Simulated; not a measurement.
# Cl2Hg2, a composed functional: a self-consistent calculation at fixed positions

Program: an electronic-structure code (development build), plane waves with its own PAW datasets. The cell is a crystal's, with a point defect. It was generated, and needn't be a real material.

## Input

Lengths are in Å, energies in eV and positions fractional. Keys for the starting density, mixing and convergence are left out.

```yaml
crystal:
  lattice:
    - [-0.001594, 4.361035, 0.004692]
    - [4.358484, -0.001594, -0.010324]
    - [2.191049, 2.173993, -5.334581]
  atoms:
    - { symbol: Cl, position: [0.09238, 0.101428, 0.757331] }
    - { symbol: Hg, position: [0.890784, 0.885258, 0.215924] }
    - { symbol: Cl, position: [0.340601, 0.332736, 0.29084] }
    - { symbol: Hg, position: [0.641568, 0.628237, 0.692961] }
kpoints:
  mp_grid: { grid: [3, 3, 2], shift: [0, 0, 0] }
magnetization:
  spin_polarized: false
scf:
  occupations: { method: fermi_dirac, width: 0.0582 }
hamiltonian:
  pseudopotentials: { kind: paw }
  xc:
    exchange: pbe
    correlation: pbe
    exx: { coeff: 0.113, omega: 0.31 }
basis:
  ecutwfc: 420
```

## Result

The hybrid ran on the mesh above. Its free energy and density were then corrected to a 5×5×4 mesh, by adding the change that a PBE run showed between the two meshes.

- Free energy: -29790.2622 eV per cell, -7447.5656 eV per atom (its zero depends on the PAW datasets)
- Valence electrons: 54
- k-points at the start of the run: 10
- Spin: not polarised

Electrons near each atom are the smooth valence density's integral over a sphere (radii in Å: Cl 1.28, Hg 1.40). The spheres may overlap, only waves up to 11 Å⁻¹ are summed, and the values aren't ionic charges.

| Atom | Electrons |
|---|---|
| Cl 1 | 6.21 |
| Hg 2 | 18.54 |
| Cl 3 | 6.17 |
| Hg 4 | 18.51 |

Long-wave Fourier components of the smooth valence density, as the integral over the cell of the density times exp(-iG·r), in electrons:

| h k l | d, Å | Re | Im |
|---|---|---|---|
| 0 0 1 | 5.332 | -3.61 | -0.58 |
| 0 1 1 | 4.041 | 5.21 | -15.6 |
| 1 0 0 | 4.040 | 3.55 | 14.8 |
| 1 0 1 | 4.034 | 3.73 | -15.1 |
| 0 1 0 | 4.028 | 2.31 | 14.0 |
| 1 -1 0 | 3.084 | 32.8 | -1.49 |
| 1 1 1 | 3.082 | 32.2 | 5.51 |
| 0 1 2 | 2.761 | 7.19 | -7.81 |
| 1 0 -1 | 2.758 | 7.15 | 10.3 |
| 1 0 2 | 2.752 | 6.64 | -8.85 |
| 0 1 -1 | 2.748 | 6.32 | 11.2 |
| 1 -1 -1 | 2.675 | -2.37 | 0.74 |
| 1 1 2 | 2.670 | -4.18 | -1.65 |
| 1 1 0 | 2.666 | 0.05 | -0.18 |

This state isn't known to be the ground state.
